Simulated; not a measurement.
# EuZn5, PBE: a self-consistent calculation at fixed positions

Program: an electronic-structure code (development build), plane waves with its own PAW datasets. The cell is strained, with displaced atoms. It was generated, and needn't be a real material.

## Input

Lengths are in Å, energies in eV and positions fractional. Keys for the starting density, mixing and convergence are left out.

```yaml
crystal:
  lattice:
    - [2.929489, 4.806011, 0.244156]
    - [-2.609447, 4.621235, 0.118992]
    - [0.098337, 0.164725, 4.314715]
  atoms:
    - { symbol: Eu, position: [0.987567, 0.980971, 0.026654] }
    - { symbol: Zn, position: [0.506453, 0.449249, 0.500431] }
    - { symbol: Zn, position: [0.488805, 0.973148, 0.500295] }
    - { symbol: Zn, position: [0.031073, 0.514563, 0.556305] }
    - { symbol: Zn, position: [0.277282, 0.313634, 0.976951] }
    - { symbol: Zn, position: [0.654555, 0.640622, 0.972316] }
kpoints:
  mp_grid: { grid: [4, 4, 4], shift: [0.0, 0.0, 0.5] }
magnetization:
  spin_polarized: false
scf:
  occupations: { method: fermi_dirac }
  lower_state_search: "off"
hamiltonian:
  pseudopotentials: { kind: paw }
  xc: pbe
basis:
  ecutwfc: 420
```

## Result

- Free energy: -25355.9772 eV per cell, -4225.9962 eV per atom (its zero depends on the PAW datasets)
- Energy extrapolated to zero smearing: -25355.5434 eV per cell
- Valence electrons: 77
- k-points at the start of the run: 32
- Spin: not polarised

Electrons near each atom are the smooth valence density's integral over a sphere (radii in Å: Eu 1.40, Zn 1.40). The spheres may overlap, only waves up to 11 Å⁻¹ are summed, and the values aren't ionic charges.

| Atom | Electrons |
|---|---|
| Eu 1 | 14.72 |
| Zn 2 | 11.31 |
| Zn 3 | 11.29 |
| Zn 4 | 11.42 |
| Zn 5 | 11.40 |
| Zn 6 | 11.31 |

Long-wave Fourier components of the smooth valence density, as its integral over the cell times exp(-iG·r), in electrons:

| h k l | d, Å | Re | Im |
|---|---|---|---|
| 1 0 0 | 4.903 | -4.84 | -2.92 |
| 1 1 0 | 4.696 | -8.56 | 1.56 |
| 0 1 0 | 4.633 | -7.33 | -0.51 |
| 0 0 1 | 4.302 | 2.66 | 4.56 |
| 1 0 1 | 3.363 | 14.3 | 1.41 |
| 1 1 1 | 3.297 | 8.52 | -10.5 |
| 0 1 1 | 3.156 | 8.72 | -5.71 |
| 0 1 -1 | 3.150 | 8.87 | 6.47 |
| 1 0 -1 | 3.119 | 12.1 | 0.98 |
| 1 1 -1 | 3.061 | 7.48 | 1.64 |
| 2 1 0 | 2.803 | 14.4 | 15.3 |
| 1 -1 0 | 2.763 | 16.2 | -0.46 |
| 1 2 0 | 2.651 | 15.3 | -0.26 |
| 2 0 0 | 2.452 | 19.6 | -5.61 |

This state isn't known to be the ground state.
